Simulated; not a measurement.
# Fe2F4SrRh, PBE +U: a self-consistent calculation at fixed positions

Program: an electronic-structure code (development build), plane waves with its own PAW datasets. The cell is a stack of two films. It was generated, and needn't be a real material.

## Input

Lengths are in Å, energies in eV and positions fractional. Keys for the starting density, mixing and convergence are left out.

```yaml
crystal:
  lattice:
    - [4.153944, -0.056894, -0.029535]
    - [-0.047426, 3.416051, 0.055605]
    - [-0.060387, 0.136386, 8.524731]
  atoms:
    - { symbol: Fe, position: [0.530691, 0.663088, 0.532274] }
    - { symbol: Fe, position: [0.018343, 0.163624, 0.236785] }
    - { symbol: F, position: [0.821059, 0.675727, 0.115335] }
    - { symbol: F, position: [0.326646, 0.161397, 0.052934] }
    - { symbol: F, position: [0.220851, 0.662423, 0.354592] }
    - { symbol: F, position: [0.73193, 0.174127, 0.413044] }
    - { symbol: Sr, position: [0.860083, 0.760451, 0.895137] }
    - { symbol: Rh, position: [0.366948, 0.252037, 0.699183] }
kpoints:
  mp_grid: { grid: [4, 5, 2], shift: [0.5, 0.0, 0.5] }
magnetization:
  spin_polarized: true
scf:
  occupations: { method: cold, width: 0.0922 }
hamiltonian:
  pseudopotentials: { kind: paw }
  xc: pbe
  hubbard:
    projectors: all-electron-ortho-atomic
    sites:
      - { species: Fe, l: d, u_eff: 4.45 }
      - { species: Rh, l: d, u_eff: 2.13 }
basis:
  ecutwfc: 420
```

## Result

- Free energy: -22136.7955 eV per cell, -2767.0994 eV per atom (its zero depends on the PAW datasets)
- Energy extrapolated to zero smearing: -22136.7954 eV per cell
- Valence electrons: 87
- k-points at the start of the run: 20
- Spin: collinear
- Total spin moment of the cell: about 0.6 μB

Electrons near each atom are the smooth valence density's integral over a sphere (radii in Å: Fe 1.40, F 0.96, Sr 1.40, Rh 1.40). The spheres may overlap, only waves up to 11 Å⁻¹ are summed, and the values aren't ionic charges. The spin moments are the program's own, from other spheres that don't overlap.

| Atom | Electrons | Spin moment, μB |
|---|---|---|
| Fe 1 | 15.73 | 3.36 |
| Fe 2 | 15.33 | -3.35 |
| F 3 | 6.84 | -0.04 |
| F 4 | 6.69 | -0.03 |
| F 5 | 6.75 | 0.01 |
| F 6 | 6.75 | -0.01 |
| Sr 7 | 8.46 | 0.00 |
| Rh 8 | 16.49 | 0.57 |

Long-wave Fourier components of the smooth valence density, as its integral over the cell times exp(-iG·r), in electrons:

| h k l | d, Å | Re | Im |
|---|---|---|---|
| 0 0 1 | 8.521 | -10.1 | -7.02 |
| 0 0 2 | 4.260 | -3.20 | -7.83 |
| 1 0 0 | 4.152 | -4.66 | -3.89 |
| 1 0 -1 | 3.753 | 13.5 | 23.6 |
| 1 0 1 | 3.713 | 22.2 | -20.3 |
| 0 1 0 | 3.414 | 0.23 | -6.54 |
| 0 1 1 | 3.204 | 5.99 | -7.86 |
| 0 1 -1 | 3.135 | 8.40 | 3.05 |
| 1 0 -2 | 2.994 | -11.5 | 1.60 |
| 1 0 2 | 2.954 | -21.9 | 20.3 |
| 0 0 3 | 2.840 | 0.31 | -1.36 |
| 0 1 2 | 2.707 | -12.6 | 21.8 |
| 1 -1 0 | 2.673 | 20.3 | 2.54 |
| 0 1 -2 | 2.623 | -0.72 | 17.8 |

This state isn't known to be the ground state.
